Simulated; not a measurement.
# TaSe2, r2SCAN: a self-consistent calculation at fixed positions

Program: an electronic-structure code (development build), plane waves with its own PAW datasets. The cell matches entry 2106934 of the Crystallography Open Database, at 1.048 times its volume per atom.

## Input

Lengths are in Å, energies in eV and positions fractional. Keys for the starting density, mixing and convergence are left out.

```yaml
crystal:
  lattice:
    - [0.0, 3.03225228, 12.36315793]
    - [1.73757706, 0.0, 12.36315793]
    - [1.73757706, 3.03225228, 0.0]
  atoms:
    - { symbol: Ta, position: [0.0, 0.0, 0.0] }
    - { symbol: Se, position: [0.26563, 0.59763, 0.40237] }
    - { symbol: Se, position: [0.40237, 0.73437, 0.26563] }
kpoints:
  mp_grid: { grid: [6, 6, 6], shift: [0.5, 0.0, 0.5] }
magnetization:
  spin_polarized: false
scf:
  occupations: { method: fermi_dirac }
  lower_state_search: "off"
hamiltonian:
  pseudopotentials: { kind: paw }
  xc: r2scan
basis:
  ecutwfc: 500
```

## Result

- Free energy: -20903.3103 eV per cell, -6967.7701 eV per atom (its zero depends on the PAW datasets)
- Energy extrapolated to zero smearing: -20903.2751 eV per cell
- Valence electrons: 45
- k-points at the start of the run: 42
- Spin: not polarised

Electrons near each atom are the smooth valence density's integral over a sphere (radii in Å: Ta 1.40, Se 1.40). The spheres may overlap, only waves up to 11 Å⁻¹ are summed, and the values aren't ionic charges.

| Atom | Electrons |
|---|---|
| Ta 1 | 11.12 |
| Se 2 | 15.14 |
| Se 3 | 15.14 |

Long-wave Fourier components of the smooth valence density, as the integral over the cell of the density times exp(-iG·r), in electrons:

| h k l | d, Å | Re | Im |
|---|---|---|---|
| 1 1 0 | 12.363 | 32.7 | 0.00 |
| 2 2 0 | 6.182 | 6.50 | 0.00 |
| 3 3 0 | 4.121 | -12.9 | 0.00 |
| 4 4 0 | 3.091 | -14.6 | 0.00 |
| 1 0 1 | 3.032 | -4.23 | 19.1 |
| 0 0 1 | 2.993 | -3.49 | -17.1 |
| 0 1 0 | 2.993 | -3.49 | 17.1 |
| 1 0 0 | 2.993 | -3.49 | -17.1 |
| 1 1 1 | 2.993 | -3.49 | -17.1 |
| 0 1 -1 | 2.945 | -0.58 | -12.3 |
| 2 1 1 | 2.945 | -0.58 | 12.3 |
| 1 1 -1 | 2.832 | 3.10 | 5.07 |
| 2 1 0 | 2.832 | 3.10 | -5.07 |
| 1 2 0 | 2.832 | 3.10 | 5.07 |

This state isn't known to be the ground state.
